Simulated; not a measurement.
# Ir2Se2, LDA: a self-consistent calculation at fixed positions

Program: an electronic-structure code (development build), plane waves with its own PAW datasets. The cell is a known structure type with other elements put in, at an estimated volume. It was generated, and needn't be a real material.

## Input

Lengths are in Å, energies in eV and positions fractional. Keys for the starting density, mixing and convergence are left out.

```yaml
crystal:
  lattice:
    - [5.16083095, 0.0, 0.0]
    - [0.0, 5.16083095, 0.0]
    - [0.0, 0.0, 6.41831929]
  atoms:
    - { symbol: Ir, position: [0.0, 0.5, 0.0], spin: 1, spin_axis: [1.0, 0.0, 0.0] }
    - { symbol: Ir, position: [0.5, 0.0, 0.5], spin: 1, spin_axis: [-0.5, 0.86602, 0.0] }
    - { symbol: Se, position: [0.0, 0.0, 0.25] }
    - { symbol: Se, position: [0.0, 0.0, 0.75] }
kpoints:
  mp_grid: { grid: [4, 4, 3], shift: [0.5, 0.5, 0.0] }
magnetization:
  noncollinear: true
  spin_orbit: false
scf:
  occupations: { method: cold, width: 0.0592 }
hamiltonian:
  pseudopotentials: { kind: paw }
  xc: lda
basis:
  ecutwfc: 420
```

## Result

- Free energy: -34081.5188 eV per cell, -8520.3797 eV per atom (its zero depends on the PAW datasets)
- Energy extrapolated to zero smearing: -34081.5201 eV per cell
- Valence electrons: 66
- k-points at the start of the run: 6
- Spin: spinor wavefunctions
- Total spin moment of the cell: about (1.2, 2.1, 0.0) μB

Electrons near each atom are the smooth valence density's integral over a sphere (radii in Å: Ir 1.40, Se 1.40). The spheres may overlap, only waves up to 11 Å⁻¹ are summed, and the values aren't ionic charges. The spin moments are the program's own, under a smooth weight round each atom that overlaps its neighbours', so an atom can show some of a neighbour's spin and they needn't add up to the total.

| Atom | Electrons | Spin moment (x, y, z), μB |
|---|---|---|
| Ir 1 | 15.29 | 0.44, 0.76, 0.00 |
| Ir 2 | 15.29 | 0.44, 0.76, 0.00 |
| Se 3 | 14.55 | -0.01, -0.01, 0.00 |
| Se 4 | 14.55 | -0.01, -0.01, 0.00 |

Long-wave Fourier components of the smooth valence density, as its integral over the cell times exp(-iG·r), in electrons:

| h k l | d, Å | Re | Im |
|---|---|---|---|
| 0 1 0 | 5.161 | 27.4 | 0.00 |
| 1 0 0 | 5.161 | 27.4 | 0.00 |
| 0 1 1 | 4.022 | -24.7 | 0.00 |
| 0 1 -1 | 4.022 | -24.7 | 0.00 |
| 1 0 1 | 4.022 | 24.7 | 0.00 |
| 1 0 -1 | 4.022 | 24.7 | 0.00 |
| 1 1 0 | 3.649 | 0.74 | 0.00 |
| 1 -1 0 | 3.649 | 0.74 | 0.00 |
| 0 0 2 | 3.209 | -1.55 | 0.00 |
| 0 1 2 | 2.725 | -20.2 | 0.00 |
| 0 1 -2 | 2.725 | -20.2 | 0.00 |
| 1 0 2 | 2.725 | -20.2 | 0.00 |
| 1 0 -2 | 2.725 | -20.2 | 0.00 |
| 0 2 0 | 2.580 | 36.2 | 0.00 |

This state isn't known to be the ground state.
